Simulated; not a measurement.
# P8Pa6, PBE: a self-consistent calculation at fixed positions

Program: an electronic-structure code (development build), plane waves with its own PAW datasets. The cell is disordered. It was generated, and needn't be a real material.

## Input

Lengths are in Å, energies in eV and positions fractional. Keys for the starting density, mixing and convergence are left out.

```yaml
crystal:
  lattice:
    - [7.321662, -0.742873, 1.391704]
    - [-1.862472, 7.782327, -0.653671]
    - [-0.364474, -0.285687, 5.162214]
  atoms:
    - { symbol: P, position: [0.738388, 0.628699, 0.006046] }
    - { symbol: P, position: [0.518449, 0.380993, 0.128603] }
    - { symbol: P, position: [0.185586, 0.316502, 0.96019] }
    - { symbol: P, position: [0.754069, 0.341781, 0.722511] }
    - { symbol: P, position: [0.032117, 0.560002, 0.749287] }
    - { symbol: P, position: [0.445778, 0.292101, 0.72826] }
    - { symbol: P, position: [0.261105, 0.271287, 0.424145] }
    - { symbol: P, position: [0.539783, 0.130885, 0.231249] }
    - { symbol: Pa, position: [0.880121, 0.407158, 0.212567] }
    - { symbol: Pa, position: [0.823901, 0.994143, 0.039594] }
    - { symbol: Pa, position: [0.16463, 0.923178, 0.285729] }
    - { symbol: Pa, position: [0.321664, 0.604812, 0.313189] }
    - { symbol: Pa, position: [0.73398, 0.721472, 0.5257] }
    - { symbol: Pa, position: [0.4459, 0.951055, 0.742678] }
kpoints:
  mp_grid: { grid: [3, 3, 4], shift: [0.5, 0.5, 0.0] }
magnetization:
  spin_polarized: false
scf:
  occupations: { method: fermi_dirac, width: 0.021 }
  lower_state_search: "off"
hamiltonian:
  pseudopotentials: { kind: paw }
  xc: pbe
basis:
  ecutwfc: 420
```

## Result

- Free energy: -87930.3066 eV per cell, -6280.7362 eV per atom (its zero depends on the PAW datasets)
- Energy extrapolated to zero smearing: -87930.2909 eV per cell
- Valence electrons: 118
- k-points at the start of the run: 19
- Spin: not polarised

Electrons near each atom are the smooth valence density's integral over a sphere (radii in Å: P 1.39, Pa 1.40). The spheres may overlap, only waves up to 11 Å⁻¹ are summed, and the values aren't ionic charges.

| Atom | Electrons |
|---|---|
| P 1 | 5.12 |
| P 2 | 5.50 |
| P 3 | 4.80 |
| P 4 | 5.02 |
| P 5 | 4.64 |
| P 6 | 5.35 |
| P 7 | 5.01 |
| P 8 | 5.03 |
| Pa 9 | 10.05 |
| Pa 10 | 9.83 |
| Pa 11 | 9.89 |
| Pa 12 | 9.94 |
| Pa 13 | 9.93 |
| Pa 14 | 9.83 |

Long-wave Fourier components of the smooth valence density, as the integral over the cell of the density times exp(-iG·r), in electrons:

| h k l | d, Å | Re | Im |
|---|---|---|---|
| 0 1 0 | 7.530 | -1.60 | 3.01 |
| 1 0 0 | 7.022 | -4.60 | 4.78 |
| 1 -1 0 | 6.263 | -2.76 | -4.69 |
| 0 0 1 | 5.127 | 1.60 | -14.0 |
| 1 1 0 | 4.457 | -6.49 | -2.16 |
| 0 1 -1 | 4.410 | 3.76 | -14.6 |
| 1 0 1 | 4.325 | -0.44 | -0.96 |
| 1 -1 1 | 4.287 | -1.08 | 1.86 |
| 0 1 1 | 4.084 | 3.95 | -4.62 |
| 1 0 -1 | 3.978 | 9.98 | 15.0 |
| 1 -2 0 | 3.893 | 4.20 | -6.98 |
| 0 2 0 | 3.765 | 8.09 | 9.03 |
| 1 -1 -1 | 3.709 | -2.34 | 5.88 |
| 2 -1 0 | 3.678 | 0.76 | 4.72 |

This state isn't known to be the ground state.
